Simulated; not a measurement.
# Cr2Sb2, HSE06: a self-consistent calculation at fixed positions

Program: an electronic-structure code (development build), plane waves with its own PAW datasets. The cell is a known structure type with other elements put in, at an estimated volume. It was generated, and needn't be a real material.

## Input

Lengths are in Å, energies in eV and positions fractional. Keys for the starting density, mixing and convergence are left out.

```yaml
crystal:
  lattice:
    - [1.993457, 3.452769, 0.0]
    - [-1.993457, 3.452769, 0.0]
    - [0.0, 0.0, 5.201203]
  atoms:
    - { symbol: Cr, position: [0.0, 0.0, 0.0], spin: 3.0 }
    - { symbol: Cr, position: [0.0, 0.0, 0.5], spin: -3.0 }
    - { symbol: Sb, position: [0.33333, 0.33334, 0.25], spin: 0.0 }
    - { symbol: Sb, position: [0.66666, 0.66667, 0.75], spin: 0.0 }
kpoints:
  mp_grid: { grid: [5, 5, 4], shift: [0, 0, 0] }
magnetization:
  spin_polarized: true
scf:
  occupations: { method: fermi_dirac }
hamiltonian:
  pseudopotentials: { kind: paw }
  xc: hse06
basis:
  ecutwfc: 420
```

## Result

- Free energy: -19731.0024 eV per cell, -4932.7506 eV per atom (its zero depends on the PAW datasets)
- Energy extrapolated to zero smearing: -19730.9903 eV per cell
- Valence electrons: 58
- k-points at the start of the run: 17
- Spin: collinear
- Total spin moment of the cell: about 0.0 μB

Electrons near each atom are the smooth valence density's integral over a sphere (radii in Å: Cr 1.40, Sb 1.40). The spheres may overlap, only waves up to 11 Å⁻¹ are summed, and the values aren't ionic charges. The spin moments are the program's own, from other spheres that don't overlap.

| Atom | Electrons | Spin moment, μB |
|---|---|---|
| Cr 1 | 13.63 | 3.11 |
| Cr 2 | 13.63 | -3.11 |
| Sb 3 | 13.43 | 0.00 |
| Sb 4 | 13.43 | 0.00 |

Long-wave Fourier components of the smooth valence density, as its integral over the cell times exp(-iG·r), in electrons:

| h k l | d, Å | Re | Im |
|---|---|---|---|
| 1 0 0 | 3.453 | 10.6 | 0.00 |
| 0 1 0 | 3.453 | 10.6 | 0.00 |
| 1 1 0 | 3.453 | 10.6 | 0.00 |
| 1 0 1 | 2.877 | -14.8 | 0.00 |
| 1 0 -1 | 2.877 | 14.8 | 0.00 |
| 0 1 1 | 2.877 | -14.8 | 0.00 |
| 0 1 -1 | 2.877 | 14.8 | 0.00 |
| 1 1 1 | 2.877 | 14.8 | 0.00 |
| 1 1 -1 | 2.877 | -14.8 | 0.00 |
| 0 0 2 | 2.601 | 1.19 | 0.00 |
| 1 0 2 | 2.077 | 19.8 | 0.00 |
| 1 0 -2 | 2.077 | 19.8 | 0.00 |
| 0 1 2 | 2.077 | 19.8 | 0.00 |
| 0 1 -2 | 2.077 | 19.8 | 0.00 |

This state isn't known to be the ground state.
